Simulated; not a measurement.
# Cu4Si2O8, PBE: a self-consistent calculation at fixed positions

Program: an electronic-structure code (development build), plane waves with its own PAW datasets. The cell is a known structure type with other elements put in, at an estimated volume. It was generated, and needn't be a real material.

## Input

Lengths are in Å, energies in eV and positions fractional. Keys for the starting density, mixing and convergence are left out.

```yaml
crystal:
  lattice:
    - [0.0, 4.05885853, 4.05885853]
    - [4.05885853, 0.0, 4.05885853]
    - [4.05885853, 4.05885853, 0.0]
  atoms:
    - { symbol: Cu, position: [0.5, 0.5, 0.5] }
    - { symbol: Cu, position: [0.0, 0.5, 0.5] }
    - { symbol: Cu, position: [0.5, 0.5, 0.0] }
    - { symbol: Cu, position: [0.5, 0.0, 0.5] }
    - { symbol: Si, position: [0.125, 0.125, 0.125] }
    - { symbol: Si, position: [0.875, 0.875, 0.875] }
    - { symbol: O, position: [0.2439, 0.2439, 0.2439] }
    - { symbol: O, position: [0.2317, 0.7561, 0.7561] }
    - { symbol: O, position: [0.2439, 0.2439, 0.7683] }
    - { symbol: O, position: [0.7561, 0.2317, 0.7561] }
    - { symbol: O, position: [0.7683, 0.2439, 0.2439] }
    - { symbol: O, position: [0.7561, 0.7561, 0.7561] }
    - { symbol: O, position: [0.2439, 0.7683, 0.2439] }
    - { symbol: O, position: [0.7561, 0.7561, 0.2317] }
kpoints:
  mp_grid: { grid: [4, 4, 4], shift: [0.0, 0.0, 0.0] }
magnetization:
  spin_polarized: true
scf:
  occupations: { method: fermi_dirac }
hamiltonian:
  pseudopotentials: { kind: paw }
  xc: pbe
basis:
  ecutwfc: 420
```

## Result

- Free energy: -32310.1504 eV per cell, -2307.8679 eV per atom (its zero depends on the PAW datasets)
- Energy extrapolated to zero smearing: -32309.9974 eV per cell
- Valence electrons: 132
- k-points at the start of the run: 8
- Spin: collinear
- Total spin moment of the cell: about 4.0 μB

Electrons near each atom are the smooth valence density's integral over a sphere (radii in Å: Cu 1.40, Si 1.40, O 0.95). The spheres may overlap, only waves up to 11 Å⁻¹ are summed, and the values aren't ionic charges. The spin moments are the program's own, from other spheres that don't overlap.

| Atom | Electrons | Spin moment, μB |
|---|---|---|
| Cu 1 | 18.68 | 0.63 |
| Cu 2 | 18.68 | 0.63 |
| Cu 3 | 18.68 | 0.63 |
| Cu 4 | 18.68 | 0.63 |
| Si 5 | 6.44 | 0.00 |
| Si 6 | 6.44 | 0.00 |
| O 7 | 5.82 | 0.16 |
| O 8 | 5.82 | 0.16 |
| O 9 | 5.82 | 0.16 |
| O 10 | 5.82 | 0.16 |
| O 11 | 5.82 | 0.16 |
| O 12 | 5.82 | 0.16 |
| O 13 | 5.82 | 0.16 |
| O 14 | 5.82 | 0.16 |

Long-wave Fourier components of the smooth valence density, as its integral over the cell times exp(-iG·r), in electrons:

| h k l | d, Å | Re | Im |
|---|---|---|---|
| 0 0 1 | 4.687 | -27.8 | 0.00 |
| 0 1 0 | 4.687 | -27.8 | 0.00 |
| 1 0 0 | 4.687 | -27.8 | 0.00 |
| 1 1 1 | 4.687 | 27.8 | 0.00 |
| 0 1 -1 | 2.870 | 1.72 | 0.00 |
| 1 0 -1 | 2.870 | 1.72 | 0.00 |
| 1 1 2 | 2.870 | -1.72 | 0.00 |
| 1 2 1 | 2.870 | -1.72 | 0.00 |
| 1 -1 0 | 2.870 | 1.72 | 0.00 |
| 2 1 1 | 2.870 | -1.72 | 0.00 |
| 0 1 2 | 2.448 | -27.4 | 0.00 |
| 0 2 1 | 2.448 | -27.4 | 0.00 |
| 1 0 2 | 2.448 | -27.4 | 0.00 |
| 1 1 -1 | 2.448 | 27.4 | 0.00 |

This state isn't known to be the ground state.
